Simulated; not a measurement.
# TmTl, a composed functional: a self-consistent calculation at fixed positions

Program: an electronic-structure code (development build), plane waves with its own PAW datasets. The cell matches entry 1527556 of the Crystallography Open Database, at 1.020 times its volume per atom.

## Input

Lengths are in Å, energies in eV and positions fractional. Keys for the starting density, mixing and convergence are left out.

```yaml
crystal:
  lattice:
    - [3.73527599, 0.0, 0.0]
    - [0.0, 3.73527599, 0.0]
    - [0.0, 0.0, 3.73527599]
  atoms:
    - { symbol: Tm, position: [0.5, 0.5, 0.5] }
    - { symbol: Tl, position: [0.0, 0.0, 0.0] }
kpoints:
  mp_grid: { grid: [5, 5, 5], shift: [0.0, 0.0, 0.0] }
magnetization:
  spin_polarized: false
scf:
  occupations: { method: fermi_dirac }
  lower_state_search: "off"
hamiltonian:
  pseudopotentials: { kind: paw }
  xc: { exchange: { rpbe: 0.83, rpw86: 0.17 }, correlation: lda }
basis:
  ecutwfc: 420
```

## Result

- Free energy: -24580.1780 eV per cell, -12290.0890 eV per atom (its zero depends on the PAW datasets)
- Energy extrapolated to zero smearing: -24580.0045 eV per cell
- Valence electrons: 36
- k-points at the start of the run: 10
- Spin: not polarised

Electrons near each atom are the smooth valence density's integral over a sphere (radii in Å: Tm 1.40, Tl 1.40). The spheres may overlap, only waves up to 11 Å⁻¹ are summed, and the values aren't ionic charges.

| Atom | Electrons |
|---|---|
| Tm 1 | 20.96 |
| Tl 2 | 11.52 |

Long-wave Fourier components of the smooth valence density, as its integral over the cell times exp(-iG·r), in electrons:

| h k l | d, Å | Re | Im |
|---|---|---|---|
| 0 0 1 | 3.735 | -9.10 | 0.00 |
| 0 1 0 | 3.735 | -9.10 | 0.00 |
| 1 0 0 | 3.735 | -9.10 | 0.00 |
| 0 1 1 | 2.641 | 20.6 | 0.00 |
| 0 1 -1 | 2.641 | 20.6 | 0.00 |
| 1 0 1 | 2.641 | 20.6 | 0.00 |
| 1 0 -1 | 2.641 | 20.6 | 0.00 |
| 1 1 0 | 2.641 | 20.6 | 0.00 |
| 1 -1 0 | 2.641 | 20.6 | 0.00 |
| 1 1 1 | 2.157 | -8.35 | 0.00 |
| 1 1 -1 | 2.157 | -8.35 | 0.00 |
| 1 -1 1 | 2.157 | -8.35 | 0.00 |
| 1 -1 -1 | 2.157 | -8.35 | 0.00 |
| 0 0 2 | 1.868 | 14.2 | 0.00 |

This state isn't known to be the ground state.
